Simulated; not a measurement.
# Ba2ReO6Ag, PBE: a self-consistent calculation at fixed positions

Program: an electronic-structure code (development build), plane waves with its own PAW datasets. The cell is a known structure type with other elements put in, at an estimated volume. It was generated, and needn't be a real material.

## Input

Lengths are in Å, energies in eV and positions fractional. Keys for the starting density, mixing and convergence are left out.

```yaml
crystal:
  lattice:
    - [0.0, 4.067365, 4.067365]
    - [4.067365, 0.0, 4.067365]
    - [4.067365, 4.067365, 0.0]
  atoms:
    - { symbol: Ba, position: [0.25, 0.25, 0.25] }
    - { symbol: Ba, position: [0.75, 0.75, 0.75] }
    - { symbol: Re, position: [0.0, 0.0, 0.0] }
    - { symbol: O, position: [0.7575, 0.2425, 0.2425] }
    - { symbol: O, position: [0.2425, 0.7575, 0.2425] }
    - { symbol: O, position: [0.2425, 0.7575, 0.7575] }
    - { symbol: O, position: [0.7575, 0.2425, 0.7575] }
    - { symbol: O, position: [0.2425, 0.2425, 0.7575] }
    - { symbol: O, position: [0.7575, 0.7575, 0.2425] }
    - { symbol: Ag, position: [0.5, 0.5, 0.5] }
kpoints:
  mp_grid: { grid: [4, 4, 4], shift: [0.0, 0.0, 0.0] }
magnetization:
  spin_polarized: false
scf:
  occupations: { method: fermi_dirac }
  lower_state_search: "off"
hamiltonian:
  pseudopotentials: { kind: paw }
  xc: pbe
basis:
  ecutwfc: 420
```

## Result

- Free energy: -33764.9973 eV per cell, -3376.4997 eV per atom (its zero depends on the PAW datasets)
- Energy extrapolated to zero smearing: -33764.9059 eV per cell
- Valence electrons: 90
- k-points at the start of the run: 8
- Spin: not polarised

Electrons near each atom are the smooth valence density's integral over a sphere (radii in Å: Ba 1.40, Re 1.40, O 0.95, Ag 1.40). The spheres may overlap, only waves up to 11 Å⁻¹ are summed, and the values aren't ionic charges.

| Atom | Electrons |
|---|---|
| Ba 1 | 7.40 |
| Ba 2 | 7.40 |
| Re 3 | 14.26 |
| O 4 | 5.70 |
| O 5 | 5.70 |
| O 6 | 5.70 |
| O 7 | 5.70 |
| O 8 | 5.70 |
| O 9 | 5.70 |
| Ag 10 | 18.58 |

Long-wave Fourier components of the smooth valence density, as its integral over the cell times exp(-iG·r), in electrons:

| h k l | d, Å | Re | Im |
|---|---|---|---|
| 0 0 1 | 4.697 | -3.08 | 0.00 |
| 0 1 0 | 4.697 | -3.08 | 0.00 |
| 1 0 0 | 4.697 | -3.08 | 0.00 |
| 1 1 1 | 4.697 | -3.08 | 0.00 |
| 0 1 1 | 4.067 | 25.0 | 0.00 |
| 1 0 1 | 4.067 | 25.0 | 0.00 |
| 1 1 0 | 4.067 | 25.0 | 0.00 |
| 0 1 -1 | 2.876 | 17.5 | 0.00 |
| 1 0 -1 | 2.876 | 17.5 | 0.00 |
| 1 1 2 | 2.876 | 17.5 | 0.00 |
| 1 2 1 | 2.876 | 17.5 | 0.00 |
| 1 -1 0 | 2.876 | 17.5 | 0.00 |
| 2 1 1 | 2.876 | 17.5 | 0.00 |
| 0 1 2 | 2.453 | -4.77 | 0.00 |

This state isn't known to be the ground state.
